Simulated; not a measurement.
# Ca2Sb2Cu2, PBE: a self-consistent calculation at fixed positions

Program: an electronic-structure code (development build), plane waves with its own PAW datasets. The cell is strained, with displaced atoms. It was generated, and needn't be a real material.

## Input

Lengths are in Å, energies in eV and positions fractional. Keys for the starting density, mixing and convergence are left out.

```yaml
crystal:
  lattice:
    - [4.484591, -0.00274, -0.025213]
    - [-2.244668, 3.838214, 0.021604]
    - [-0.046143, 0.019014, 8.21966]
  atoms:
    - { symbol: Ca, position: [0.005834, 0.040937, 0.015295] }
    - { symbol: Ca, position: [0.993375, 0.043503, 0.49272] }
    - { symbol: Sb, position: [0.345064, 0.613184, 0.71504] }
    - { symbol: Sb, position: [0.63901, 0.312946, 0.253592] }
    - { symbol: Cu, position: [0.332955, 0.604042, 0.240579] }
    - { symbol: Cu, position: [0.66837, 0.360106, 0.753489] }
kpoints:
  mp_grid: { grid: [5, 5, 3], shift: [0.5, 0.5, 0.5] }
magnetization:
  spin_polarized: false
scf:
  occupations: { method: fermi_dirac }
  lower_state_search: "off"
hamiltonian:
  pseudopotentials: { kind: paw }
  xc: pbe
basis:
  ecutwfc: 420
```

## Result

- Free energy: -29855.8598 eV per cell, -4975.9766 eV per atom (its zero depends on the PAW datasets)
- Energy extrapolated to zero smearing: -29855.8471 eV per cell
- Valence electrons: 88
- k-points at the start of the run: 38
- Spin: not polarised

Electrons near each atom are the smooth valence density's integral over a sphere (radii in Å: Ca 1.40, Sb 1.40, Cu 1.40). The spheres may overlap, only waves up to 11 Å⁻¹ are summed, and the values aren't ionic charges.

| Atom | Electrons |
|---|---|
| Ca 1 | 8.40 |
| Ca 2 | 8.50 |
| Sb 3 | 13.37 |
| Sb 4 | 13.37 |
| Cu 5 | 18.67 |
| Cu 6 | 18.64 |

Long-wave Fourier components of the smooth valence density, as the integral over the cell of the density times exp(-iG·r), in electrons:

| h k l | d, Å | Re | Im |
|---|---|---|---|
| 0 0 1 | 8.219 | -1.90 | -1.54 |
| 0 0 2 | 4.110 | -39.8 | -6.15 |
| 1 -1 0 | 3.874 | -1.03 | 5.65 |
| 1 0 0 | 3.870 | -15.4 | -0.56 |
| 0 1 0 | 3.837 | -22.2 | -9.04 |
| 1 -1 -1 | 3.521 | -11.2 | -1.13 |
| 1 0 -1 | 3.511 | 11.9 | 0.51 |
| 1 0 1 | 3.491 | -10.4 | 0.79 |
| 1 -1 1 | 3.488 | 11.7 | -2.83 |
| 0 1 1 | 3.483 | 6.24 | -2.81 |
| 0 1 -1 | 3.470 | -4.68 | 1.20 |
| 1 -1 -2 | 2.836 | 15.5 | 2.28 |
| 1 0 -2 | 2.828 | 39.4 | -2.03 |
| 0 1 2 | 2.811 | 43.2 | 5.39 |

This state isn't known to be the ground state.
